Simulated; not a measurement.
# Y2As2O8, r2SCAN: a self-consistent calculation at fixed positions

Program: an electronic-structure code (development build), plane waves with its own PAW datasets. The cell is strained, with displaced atoms. It was generated, and needn't be a real material.

## Input

Lengths are in Å, energies in eV and positions fractional. Keys for the starting density, mixing and convergence are left out.

```yaml
crystal:
  lattice:
    - [-3.449326, 3.435989, 3.117534]
    - [3.473113, -3.404213, 3.108753]
    - [3.468183, 3.42307, -3.082611]
  atoms:
    - { symbol: "Y", position: [0.99194, 0.989867, 0.991161] }
    - { symbol: "Y", position: [0.747113, 0.257704, 0.507121] }
    - { symbol: As, position: [0.514235, 0.511144, 0.995188] }
    - { symbol: As, position: [0.254932, 0.755691, 0.50824] }
    - { symbol: O, position: [0.467326, 0.297966, 0.165182] }
    - { symbol: O, position: [0.055373, 0.378159, 0.331729] }
    - { symbol: O, position: [0.132558, 0.308674, 0.820955] }
    - { symbol: O, position: [0.050675, 0.733019, 0.675607] }
    - { symbol: O, position: [0.26022, 0.954098, 0.324504] }
    - { symbol: O, position: [0.706563, 0.531903, 0.827358] }
    - { symbol: O, position: [0.615537, 0.937004, 0.661689] }
    - { symbol: O, position: [0.705492, 0.871809, 0.181889] }
kpoints:
  mp_grid: { grid: [4, 4, 4], shift: [0.5, 0.5, 0.0] }
magnetization:
  spin_polarized: false
scf:
  occupations: { method: fermi_dirac, width: 0.0278 }
  lower_state_search: "off"
hamiltonian:
  pseudopotentials: { kind: paw }
  xc: r2scan
basis:
  ecutwfc: 500
```

## Result

- Free energy: -22005.9260 eV per cell, -1833.8272 eV per atom (its zero depends on the PAW datasets)
- Energy extrapolated to zero smearing: -22005.9260 eV per cell
- Valence electrons: 100
- k-points at the start of the run: 32
- Spin: not polarised

Electrons near each atom are the smooth valence density's integral over a sphere (radii in Å: Y 1.40, As 1.40, O 0.95). The spheres may overlap, only waves up to 11 Å⁻¹ are summed, and the values aren't ionic charges.

| Atom | Electrons |
|---|---|
| Y 1 | 9.22 |
| Y 2 | 9.14 |
| As 3 | 16.44 |
| As 4 | 16.33 |
| O 5 | 5.81 |
| O 6 | 5.80 |
| O 7 | 5.80 |
| O 8 | 5.86 |
| O 9 | 5.82 |
| O 10 | 5.93 |
| O 11 | 5.90 |
| O 12 | 5.87 |

Long-wave Fourier components of the smooth valence density, as the integral over the cell of the density times exp(-iG·r), in electrons:

| h k l | d, Å | Re | Im |
|---|---|---|---|
| 0 0 1 | 4.892 | -0.53 | 1.69 |
| 1 -1 0 | 4.866 | 1.45 | -1.21 |
| 0 1 0 | 4.652 | -3.75 | 5.72 |
| 1 0 0 | 4.633 | -3.60 | -3.06 |
| 1 0 -1 | 4.617 | -3.90 | 5.35 |
| 0 1 -1 | 4.587 | -3.74 | -2.24 |
| 1 -1 -1 | 3.470 | 41.3 | -0.08 |
| 1 -1 1 | 3.429 | 41.1 | -1.48 |
| 1 1 -1 | 3.113 | -0.43 | -0.62 |
| 0 1 1 | 2.790 | -13.7 | -12.3 |
| 1 0 1 | 2.775 | -11.9 | 13.0 |
| 1 -2 0 | 2.770 | -11.9 | 10.4 |
| 2 -1 -1 | 2.765 | -12.4 | -11.6 |
| 1 0 -2 | 2.765 | -13.0 | -11.8 |

This state isn't known to be the ground state.
